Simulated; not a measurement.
# Cl2Gd, r2SCAN: a self-consistent calculation at fixed positions

Program: an electronic-structure code (development build), plane waves with its own PAW datasets. The system is an isolated atom, molecule or cluster in a periodic box.

## Input

Lengths are in Å, energies in eV and positions fractional. Keys for the starting density, mixing and convergence are left out.

```yaml
crystal:
  lattice:
    - [15.174629, 0.0, 0.0]
    - [0.0, 15.174629, 0.0]
    - [0.0, 0.0, 15.174629]
  atoms:
    - { symbol: Cl, position: [0.315054146, 0.5, 0.489705828] }
    - { symbol: Gd, position: [0.5, 0.5, 0.5] }
    - { symbol: Cl, position: [0.657357511, 0.5, 0.399345874] }
kpoints:
  mp_grid: { grid: [1, 1, 1], shift: [0.0, 0.0, 0.0] }
magnetization:
  spin_polarized: false
scf:
  occupations: { method: fermi_dirac }
  lower_state_search: standard
hamiltonian:
  pseudopotentials: { kind: paw }
  xc: r2scan
basis:
  ecutwfc: 500
```

## Result

- Free energy: -11509.3889 eV per cell, -3836.4630 eV per atom (its zero depends on the PAW datasets)
- Energy extrapolated to zero smearing: -11509.3824 eV per cell
- Valence electrons: 32
- k-points at the start of the run: 1
- Spin: not polarised

Electrons near each atom are the smooth valence density's integral over a sphere (radii in Å: Cl 1.28, Gd 1.40). The spheres may overlap, only waves up to 11 Å⁻¹ are summed, and the values aren't ionic charges.

| Atom | Electrons |
|---|---|
| Cl 1 | 6.17 |
| Gd 2 | 15.79 |
| Cl 3 | 6.17 |

Long-wave Fourier components of the smooth valence density, as its integral over the cell times exp(-iG·r), in electrons:

| h k l | d, Å | Re | Im |
|---|---|---|---|
| 0 0 1 | 15.175 | -29.8 | -4.85 |
| 0 1 0 | 15.175 | -31.2 | 0.00 |
| 1 0 0 | 15.175 | -23.5 | -0.62 |
| 0 1 1 | 10.730 | 29.1 | 4.69 |
| 0 1 -1 | 10.730 | 29.1 | -4.69 |
| 1 0 1 | 10.730 | 25.3 | 4.28 |
| 1 0 -1 | 10.730 | 19.1 | -0.85 |
| 1 1 0 | 10.730 | 23.0 | 0.60 |
| 1 -1 0 | 10.730 | 23.0 | 0.60 |
| 1 1 1 | 8.761 | -24.7 | -4.14 |
| 1 1 -1 | 8.761 | -18.7 | 0.82 |
| 1 -1 1 | 8.761 | -24.7 | -4.14 |
| 1 -1 -1 | 8.761 | -18.7 | 0.82 |
| 0 0 2 | 7.587 | 24.3 | 7.29 |

This state isn't known to be the ground state.
